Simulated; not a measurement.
# Ba2CaOsO6, r2SCAN: a self-consistent calculation at fixed positions

Program: an electronic-structure code (development build), plane waves with its own PAW datasets. The cell is strained, with displaced atoms. It was generated, and needn't be a real material.

## Input

Lengths are in Å, energies in eV and positions fractional. Keys for the starting density, mixing and convergence are left out.

```yaml
crystal:
  lattice:
    - [0.001057, 4.287256, 4.230473]
    - [4.293551, -0.016214, 4.247744]
    - [4.274574, 4.285549, 0.002764]
  atoms:
    - { symbol: Ba, position: [0.250912, 0.270756, 0.250535] }
    - { symbol: Ba, position: [0.772409, 0.705117, 0.756521] }
    - { symbol: Ca, position: [0.49008, 0.527179, 0.490166] }
    - { symbol: Os, position: [0.976839, 0.031159, 0.998334] }
    - { symbol: O, position: [0.762853, 0.248471, 0.232895] }
    - { symbol: O, position: [0.234079, 0.746629, 0.25043] }
    - { symbol: O, position: [0.217434, 0.756368, 0.79405] }
    - { symbol: O, position: [0.782386, 0.229697, 0.77874] }
    - { symbol: O, position: [0.217793, 0.245292, 0.749907] }
    - { symbol: O, position: [0.743, 0.762962, 0.249343] }
kpoints:
  mp_grid: { grid: [4, 4, 4], shift: [0.0, 0.0, 0.5] }
magnetization:
  spin_polarized: false
scf:
  occupations: { method: fermi_dirac }
  lower_state_search: "off"
hamiltonian:
  pseudopotentials: { kind: paw }
  xc: r2scan
basis:
  ecutwfc: 500
```

## Result

- Free energy: -28567.5450 eV per cell, -2856.7545 eV per atom (its zero depends on the PAW datasets)
- Energy extrapolated to zero smearing: -28567.4198 eV per cell
- Valence electrons: 82
- k-points at the start of the run: 32
- Spin: not polarised

Electrons near each atom are the smooth valence density's integral over a sphere (radii in Å: Ba 1.40, Ca 1.40, Os 1.40, O 0.95). The spheres may overlap, only waves up to 11 Å⁻¹ are summed, and the values aren't ionic charges.

| Atom | Electrons |
|---|---|
| Ba 1 | 7.32 |
| Ba 2 | 7.34 |
| Ca 3 | 8.88 |
| Os 4 | 15.41 |
| O 5 | 5.69 |
| O 6 | 5.64 |
| O 7 | 5.64 |
| O 8 | 5.79 |
| O 9 | 5.69 |
| O 10 | 5.66 |

Long-wave Fourier components of the smooth valence density, as the integral over the cell of the density times exp(-iG·r), in electrons:

| h k l | d, Å | Re | Im |
|---|---|---|---|
| 0 1 0 | 4.953 | 3.41 | -1.02 |
| 1 1 1 | 4.928 | 10.5 | -0.22 |
| 1 0 0 | 4.926 | 9.49 | 1.24 |
| 0 0 1 | 4.923 | 8.01 | -0.76 |
| 1 0 1 | 4.295 | 18.5 | 6.33 |
| 0 1 1 | 4.284 | 18.5 | -2.90 |
| 1 1 0 | 4.238 | 18.2 | -1.67 |
| 1 -1 0 | 3.039 | 11.8 | 5.11 |
| 1 1 2 | 3.026 | 13.1 | 2.95 |
| 0 1 -1 | 3.022 | 11.9 | -3.09 |
| 1 2 1 | 3.020 | 11.7 | -3.05 |
| 2 1 1 | 3.011 | 13.1 | -0.34 |
| 1 0 -1 | 3.006 | 12.8 | -1.15 |
| 1 -1 1 | 2.592 | 1.03 | 1.47 |

This state isn't known to be the ground state.
